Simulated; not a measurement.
# Cs2Br2F8, a composed functional: a self-consistent calculation at fixed positions

Program: an electronic-structure code (development build), plane waves with its own PAW datasets. The cell matches entry 1557209 of the Crystallography Open Database, at 0.974 times its volume per atom.

## Input

Lengths are in Å, energies in eV and positions fractional. Keys for the starting density, mixing and convergence are left out.

```yaml
crystal:
  lattice:
    - [0.0, 6.728893, 0.0]
    - [5.458739, 0.0, 0.0]
    - [2.729369, 3.364446, -6.07434]
  atoms:
    - { symbol: Cs, position: [0.21714, 0.21714, 0.56572] }
    - { symbol: Cs, position: [0.78286, 0.78286, 0.43428] }
    - { symbol: Br, position: [0.5, 0.0, 0.0] }
    - { symbol: Br, position: [0.0, 0.5, 0.0] }
    - { symbol: F, position: [0.34482, 0.84482, 0.31036] }
    - { symbol: F, position: [0.65518, 0.15518, 0.68964] }
    - { symbol: F, position: [0.30439, 0.611, 0.778] }
    - { symbol: F, position: [0.91761, 0.611, 0.778] }
    - { symbol: F, position: [0.69561, 0.389, 0.222] }
    - { symbol: F, position: [0.08239, 0.389, 0.222] }
    - { symbol: F, position: [0.7777, 0.0, 0.0] }
    - { symbol: F, position: [0.2223, 0.0, 0.0] }
kpoints:
  mp_grid: { grid: [3, 4, 3], shift: [0.0, 0.0, 0.5] }
magnetization:
  spin_polarized: false
scf:
  occupations: { method: fermi_dirac, width: 0.1045 }
  lower_state_search: "off"
hamiltonian:
  pseudopotentials: { kind: paw }
  xc: { exchange: r2scan, correlation: pbesol }
basis:
  ecutwfc: 500
```

## Result

- Free energy: -23477.4461 eV per cell, -1956.4538 eV per atom (its zero depends on the PAW datasets)
- Energy extrapolated to zero smearing: -23477.4461 eV per cell
- Valence electrons: 88
- k-points at the start of the run: 14
- Spin: not polarised

Electrons near each atom are the smooth valence density's integral over a sphere (radii in Å: Cs 1.40, Br 1.40, F 0.96). The spheres may overlap, only waves up to 11 Å⁻¹ are summed, and the values aren't ionic charges.

| Atom | Electrons |
|---|---|
| Cs 1 | 6.70 |
| Cs 2 | 6.70 |
| Br 3 | 6.80 |
| Br 4 | 6.83 |
| F 5 | 6.73 |
| F 6 | 6.73 |
| F 7 | 6.73 |
| F 8 | 6.73 |
| F 9 | 6.73 |
| F 10 | 6.73 |
| F 11 | 6.74 |
| F 12 | 6.74 |

Long-wave Fourier components of the smooth valence density, as its integral over the cell times exp(-iG·r), in electrons:

| h k l | d, Å | Re | Im |
|---|---|---|---|
| 0 0 1 | 6.074 | 11.6 | 0.00 |
| 1 0 0 | 5.886 | 4.59 | 0.00 |
| 1 0 1 | 5.886 | 4.59 | 0.00 |
| 0 1 0 | 4.979 | 2.72 | 0.00 |
| 0 1 1 | 4.979 | 2.72 | 0.00 |
| 1 -1 0 | 4.239 | -17.1 | 0.00 |
| 1 1 1 | 4.239 | -17.1 | 0.00 |
| 1 1 0 | 3.476 | -8.49 | 0.00 |
| 1 -1 -1 | 3.476 | -8.49 | 0.00 |
| 1 -1 1 | 3.476 | -8.49 | 0.00 |
| 1 1 2 | 3.476 | -8.49 | 0.00 |
| 1 0 -1 | 3.470 | 4.90 | 0.00 |
| 1 0 2 | 3.470 | 4.90 | 0.00 |
| 2 0 1 | 3.364 | -3.13 | 0.00 |

This state isn't known to be the ground state.
